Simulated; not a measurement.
# RhZr, PBE: a self-consistent calculation at fixed positions

Program: an electronic-structure code (development build), plane waves with its own PAW datasets. The cell is a known structure type with other elements put in, then strained and with its atoms displaced. It was generated, and needn't be a real material.

## Input

Lengths are in Å, energies in eV and positions fractional. Keys for the starting density, mixing and convergence are left out.

```yaml
crystal:
  lattice:
    - [3.148248, -0.00918, -0.002518]
    - [-0.00918, 3.146434, 0.000855]
    - [-0.002518, 0.000855, 3.149429]
  atoms:
    - { symbol: Rh, position: [0.513677, 0.508378, 0.468482] }
    - { symbol: Zr, position: [0.986303, 0.977016, 0.942612] }
kpoints:
  mp_grid: { grid: [6, 6, 6], shift: [0.5, 0.5, 0.0] }
magnetization:
  spin_polarized: false
scf:
  occupations: { method: fermi_dirac }
  lower_state_search: "off"
hamiltonian:
  pseudopotentials: { kind: paw }
  xc: pbe
basis:
  ecutwfc: 420
```

## Result

- Free energy: -10587.7989 eV per cell, -5293.8994 eV per atom (its zero depends on the PAW datasets)
- Energy extrapolated to zero smearing: -10587.7683 eV per cell
- Valence electrons: 29
- k-points at the start of the run: 108
- Spin: not polarised

Electrons near each atom are the smooth valence density's integral over a sphere (radii in Å: Rh 1.40, Zr 1.40). The spheres may overlap, only waves up to 11 Å⁻¹ are summed, and the values aren't ionic charges.

| Atom | Electrons |
|---|---|
| Rh 1 | 16.64 |
| Zr 2 | 10.43 |

Long-wave Fourier components of the smooth valence density, as its integral over the cell times exp(-iG·r), in electrons:

| h k l | d, Å | Re | Im |
|---|---|---|---|
| 0 0 1 | 3.149 | -5.07 | 0.04 |
| 1 0 0 | 3.148 | -4.87 | 1.52 |
| 0 1 0 | 3.146 | -4.94 | 1.51 |
| 1 -1 0 | 2.232 | 11.7 | -0.48 |
| 1 0 -1 | 2.228 | 11.2 | -3.22 |
| 0 1 1 | 2.227 | 11.0 | 2.98 |
| 0 1 -1 | 2.225 | 11.3 | -2.75 |
| 1 0 1 | 2.225 | 11.2 | 2.52 |
| 1 1 0 | 2.219 | 11.4 | -0.20 |
| 1 -1 -1 | 1.822 | -3.13 | 0.25 |
| 1 -1 1 | 1.820 | -3.09 | -0.16 |
| 1 1 -1 | 1.815 | -2.75 | 1.51 |
| 1 1 1 | 1.813 | -3.45 | 1.08 |
| 0 0 2 | 1.575 | 5.15 | 2.72 |

This state isn't known to be the ground state.
